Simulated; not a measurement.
# Co2Ca2S2H2, r2SCAN: a self-consistent calculation at fixed positions

Program: an electronic-structure code (development build), plane waves with its own PAW datasets. The cell is disordered. It was generated, and needn't be a real material.

## Input

Lengths are in Å, energies in eV and positions fractional. Keys for the starting density, mixing and convergence are left out.

```yaml
crystal:
  lattice:
    - [5.421145, -0.129352, 0.385403]
    - [-0.652363, 5.124119, 1.409266]
    - [-0.346192, -0.143324, 5.092501]
  atoms:
    - { symbol: Co, position: [0.051588, 0.505822, 0.786211] }
    - { symbol: Co, position: [0.085796, 0.930555, 0.133659] }
    - { symbol: Ca, position: [0.378364, 0.482716, 0.316471] }
    - { symbol: Ca, position: [0.490277, 0.923711, 0.728206] }
    - { symbol: S, position: [0.005503, 0.062923, 0.571683] }
    - { symbol: S, position: [0.752984, 0.216925, 0.151337] }
    - { symbol: H, position: [0.454382, 0.975727, 0.231117] }
    - { symbol: H, position: [0.804025, 0.721328, 0.556403] }
kpoints:
  mp_grid: { grid: [4, 4, 4], shift: [0.5, 0.0, 0.5] }
magnetization:
  spin_polarized: false
scf:
  occupations: { method: gaussian, width: 0.0146 }
  lower_state_search: "off"
hamiltonian:
  pseudopotentials: { kind: paw }
  xc: r2scan
basis:
  ecutwfc: 500
```

## Result

- Free energy: -15747.5417 eV per cell, -1968.4427 eV per atom (its zero depends on the PAW datasets)
- Energy extrapolated to zero smearing: -15747.5413 eV per cell
- Valence electrons: 68
- k-points at the start of the run: 32
- Spin: not polarised

Electrons near each atom are the smooth valence density's integral over a sphere (radii in Å: Co 1.39, Ca 1.40, S 1.32, H 0.66). The spheres may overlap, only waves up to 11 Å⁻¹ are summed, and the values aren't ionic charges.

| Atom | Electrons |
|---|---|
| Co 1 | 16.11 |
| Co 2 | 16.16 |
| Ca 3 | 8.42 |
| Ca 4 | 8.43 |
| S 5 | 5.24 |
| S 6 | 5.28 |
| H 7 | 0.58 |
| H 8 | 0.57 |

Long-wave Fourier components of the smooth valence density, as its integral over the cell times exp(-iG·r), in electrons:

| h k l | d, Å | Re | Im |
|---|---|---|---|
| 1 0 0 | 5.390 | 18.3 | -13.7 |
| 0 1 0 | 5.148 | 3.53 | 4.54 |
| 0 0 1 | 4.949 | 7.23 | 1.85 |
| 0 1 1 | 4.109 | 2.43 | -8.78 |
| 1 -1 0 | 3.992 | -6.92 | 0.83 |
| 1 0 1 | 3.712 | 7.90 | 1.60 |
| 1 0 -1 | 3.582 | 12.4 | -6.55 |
| 1 1 0 | 3.502 | 4.30 | 3.99 |
| 1 -1 -1 | 3.392 | 6.64 | 14.4 |
| 0 1 -1 | 3.196 | 6.39 | 13.3 |
| 1 1 1 | 3.156 | 7.16 | -30.3 |
| 1 -1 1 | 2.884 | -13.4 | -29.6 |
| 2 0 0 | 2.695 | 19.8 | -11.3 |
| 1 1 -1 | 2.631 | 3.27 | 26.8 |

This state isn't known to be the ground state.
